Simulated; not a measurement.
# CsSbF6Se, PBE with spin-orbit coupling: a self-consistent calculation at fixed positions

Program: an electronic-structure code (development build), plane waves with its own PAW datasets. The cell is a crystal's, with a point defect. It was generated, and needn't be a real material.

## Input

Lengths are in Å, energies in eV and positions fractional. Keys for the starting density, mixing and convergence are left out.

```yaml
crystal:
  lattice:
    - [4.24821, 2.46055, 2.995834]
    - [-4.281649, 2.562246, 2.95956]
    - [0.071352, -5.020593, 2.975872]
  atoms:
    - { symbol: Cs, position: [0.500994, 0.504516, 0.493349] }
    - { symbol: Sb, position: [0.010251, 0.005824, 0.005475] }
    - { symbol: F, position: [0.210339, 0.28724, 0.907185] }
    - { symbol: F, position: [0.923137, 0.192252, 0.28702] }
    - { symbol: F, position: [0.283743, 0.907705, 0.202226] }
    - { symbol: F, position: [0.807452, 0.716455, 0.078833] }
    - { symbol: F, position: [0.078388, 0.801187, 0.70677] }
    - { symbol: F, position: [0.7173, 0.086907, 0.804951] }
    - { symbol: Se, position: [0.043023, 0.04178, 0.539357] }
kpoints:
  mp_grid: { grid: [3, 3, 3], shift: [0.0, 0.0, 0.5] }
magnetization:
  noncollinear: true
  spin_orbit: true
scf:
  occupations: { method: fermi_dirac }
hamiltonian:
  pseudopotentials: { kind: paw_fr }
  xc: pbe
total_charge: -1
basis:
  ecutwfc: 420
```

## Result

- Free energy: -22474.3617 eV per cell, -2497.1513 eV per atom (its zero depends on the PAW datasets)
- Energy extrapolated to zero smearing: -22474.2642 eV per cell
- Valence electrons: 83
- k-points at the start of the run: 14
- Spin: spinor wavefunctions, with every site's spin moment under 0.01 μB

Electrons near each atom are the smooth valence density's integral over a sphere (radii in Å: Cs 1.40, Sb 1.40, F 0.96, Se 1.40). The spheres may overlap, only waves up to 11 Å⁻¹ are summed, and the values aren't ionic charges.

| Atom | Electrons |
|---|---|
| Cs 1 | 6.70 |
| Sb 2 | 13.54 |
| F 3 | 6.71 |
| F 4 | 6.81 |
| F 5 | 6.72 |
| F 6 | 6.70 |
| F 7 | 6.82 |
| F 8 | 6.70 |
| Se 9 | 15.56 |

Long-wave Fourier components of the smooth valence density, as its integral over the cell times exp(-iG·r), in electrons:

| h k l | d, Å | Re | Im |
|---|---|---|---|
| 0 0 1 | 5.755 | 4.73 | 3.13 |
| 0 1 0 | 5.722 | 32.5 | -3.63 |
| 1 0 0 | 5.695 | 32.4 | -4.75 |
| 0 1 -1 | 4.372 | 1.37 | 0.20 |
| 1 0 -1 | 4.282 | 2.58 | 0.47 |
| 1 -1 0 | 4.264 | 29.1 | -0.55 |
| 1 0 1 | 3.849 | 3.77 | 5.49 |
| 1 1 0 | 3.842 | 26.1 | -6.36 |
| 0 1 1 | 3.803 | 5.23 | 4.93 |
| 1 1 -1 | 3.470 | 1.25 | 4.52 |
| 1 -1 1 | 3.465 | 0.82 | 2.53 |
| 1 -1 -1 | 3.388 | 0.92 | -3.13 |
| 1 1 1 | 2.977 | -28.4 | 6.25 |
| 0 0 2 | 2.878 | 7.81 | -4.85 |

A later search on this cell and these settings reached a state 4.7 meV per atom lower, so the state above isn't the ground state.
